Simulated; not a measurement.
# Nb2S2C, r2SCAN: a self-consistent calculation at fixed positions

Program: an electronic-structure code (development build), plane waves with its own PAW datasets. The cell is strained, with displaced atoms. It was generated, and needn't be a real material.

## Input

Lengths are in Å, energies in eV and positions fractional. Keys for the starting density, mixing and convergence are left out.

```yaml
crystal:
  lattice:
    - [3.32898, 0.012093, -0.015742]
    - [-1.654017, 2.883499, 0.012824]
    - [-0.04116, 0.014952, 8.621165]
  atoms:
    - { symbol: Nb, position: [0.327861, 0.658182, 0.141618] }
    - { symbol: Nb, position: [0.659172, 0.333874, 0.857764] }
    - { symbol: S, position: [0.333672, 0.671014, 0.667802] }
    - { symbol: S, position: [0.662636, 0.334961, 0.336022] }
    - { symbol: C, position: [0.00863, 0.004664, 0.997963] }
kpoints:
  mp_grid: { grid: [6, 6, 2], shift: [0.5, 0.0, 0.5] }
magnetization:
  spin_polarized: false
scf:
  occupations: { method: fermi_dirac, width: 0.0734 }
  lower_state_search: "off"
hamiltonian:
  pseudopotentials: { kind: paw }
  xc: r2scan
basis:
  ecutwfc: 500
```

## Result

- Free energy: -11195.5260 eV per cell, -2239.1052 eV per atom (its zero depends on the PAW datasets)
- Energy extrapolated to zero smearing: -11195.5064 eV per cell
- Valence electrons: 42
- k-points at the start of the run: 36
- Spin: not polarised

Electrons near each atom are the smooth valence density's integral over a sphere (radii in Å: Nb 1.40, S 1.32, C 1.06). The spheres may overlap, only waves up to 11 Å⁻¹ are summed, and the values aren't ionic charges.

| Atom | Electrons |
|---|---|
| Nb 1 | 11.37 |
| Nb 2 | 11.42 |
| S 3 | 5.39 |
| S 4 | 5.35 |
| C 5 | 3.91 |

Long-wave Fourier components of the smooth valence density, as the integral over the cell of the density times exp(-iG·r), in electrons:

| h k l | d, Å | Re | Im |
|---|---|---|---|
| 0 0 1 | 8.621 | 13.1 | 0.14 |
| 0 0 2 | 4.310 | -4.66 | 0.17 |
| 1 0 0 | 2.894 | -6.74 | -0.42 |
| 0 1 0 | 2.889 | -6.88 | -0.19 |
| 1 -1 0 | 2.875 | -6.13 | -0.23 |
| 0 0 3 | 2.874 | -4.23 | -0.15 |
| 1 0 -1 | 2.749 | 4.25 | -0.02 |
| 0 1 1 | 2.743 | 3.90 | 0.14 |
| 1 0 1 | 2.738 | -5.35 | -0.61 |
| 0 1 -1 | 2.737 | -5.39 | -0.41 |
| 1 -1 -1 | 2.736 | -5.27 | -0.06 |
| 1 -1 1 | 2.720 | 4.59 | 0.01 |
| 1 0 -2 | 2.410 | 14.6 | 0.33 |
| 0 1 2 | 2.404 | 14.4 | 0.13 |

This state isn't known to be the ground state.
